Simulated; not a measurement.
# Nb2Ge2Tb2, r2SCAN: a self-consistent calculation at fixed positions

Program: an electronic-structure code (development build), plane waves with its own PAW datasets. The cell is a known structure type with other elements put in, then strained and with its atoms displaced. It was generated, and needn't be a real material.

## Input

Lengths are in Å, energies in eV and positions fractional. Keys for the starting density, mixing and convergence are left out.

```yaml
crystal:
  lattice:
    - [4.095478, -0.053244, 0.051195]
    - [-0.053244, 4.229275, 0.014093]
    - [0.096776, 0.026641, 7.881241]
  atoms:
    - { symbol: Nb, position: [0.729188, 0.282316, 0.00304] }
    - { symbol: Nb, position: [0.193818, 0.745667, 0.001234] }
    - { symbol: Ge, position: [0.197837, 0.204755, 0.251335] }
    - { symbol: Ge, position: [0.79941, 0.757487, 0.723458] }
    - { symbol: Tb, position: [0.233913, 0.170121, 0.660537] }
    - { symbol: Tb, position: [0.766241, 0.715838, 0.333118] }
kpoints:
  mp_grid: { grid: [5, 4, 3], shift: [0.5, 0.5, 0.5] }
magnetization:
  spin_polarized: false
scf:
  occupations: { method: methfessel_paxton, width: 0.0461 }
hamiltonian:
  pseudopotentials: { kind: paw }
  xc: r2scan
basis:
  ecutwfc: 500
```

## Result

- Free energy: -37637.8723 eV per cell, -6272.9787 eV per atom (its zero depends on the PAW datasets)
- Energy extrapolated to zero smearing: -37637.8723 eV per cell
- Valence electrons: 92
- k-points at the start of the run: 30
- Spin: not polarised

Electrons near each atom are the smooth valence density's integral over a sphere (radii in Å: Nb 1.40, Ge 1.40, Tb 1.40). The spheres may overlap, only waves up to 11 Å⁻¹ are summed, and the values aren't ionic charges.

| Atom | Electrons |
|---|---|
| Nb 1 | 11.24 |
| Nb 2 | 11.27 |
| Ge 3 | 13.18 |
| Ge 4 | 13.20 |
| Tb 5 | 16.89 |
| Tb 6 | 16.84 |

Long-wave Fourier components of the smooth valence density, as its integral over the cell times exp(-iG·r), in electrons:

| h k l | d, Å | Re | Im |
|---|---|---|---|
| 0 0 1 | 7.879 | 3.25 | -0.85 |
| 0 1 0 | 4.228 | 5.51 | 2.13 |
| 1 0 0 | 4.093 | 12.1 | 0.53 |
| 0 0 2 | 3.940 | -17.3 | -4.52 |
| 0 1 1 | 3.737 | -4.08 | 3.64 |
| 0 1 -1 | 3.715 | -4.10 | -7.24 |
| 1 0 1 | 3.670 | 2.15 | -0.98 |
| 1 0 -1 | 3.596 | -2.52 | -0.46 |
| 1 -1 0 | 2.979 | 28.1 | -14.5 |
| 1 1 0 | 2.904 | -24.8 | -7.85 |
| 0 1 2 | 2.893 | -20.9 | -8.01 |
| 1 0 2 | 2.875 | -21.7 | -0.90 |
| 0 1 -2 | 2.872 | 9.29 | 6.03 |
| 1 0 -2 | 2.804 | 10.6 | 0.89 |

This state isn't known to be the ground state.
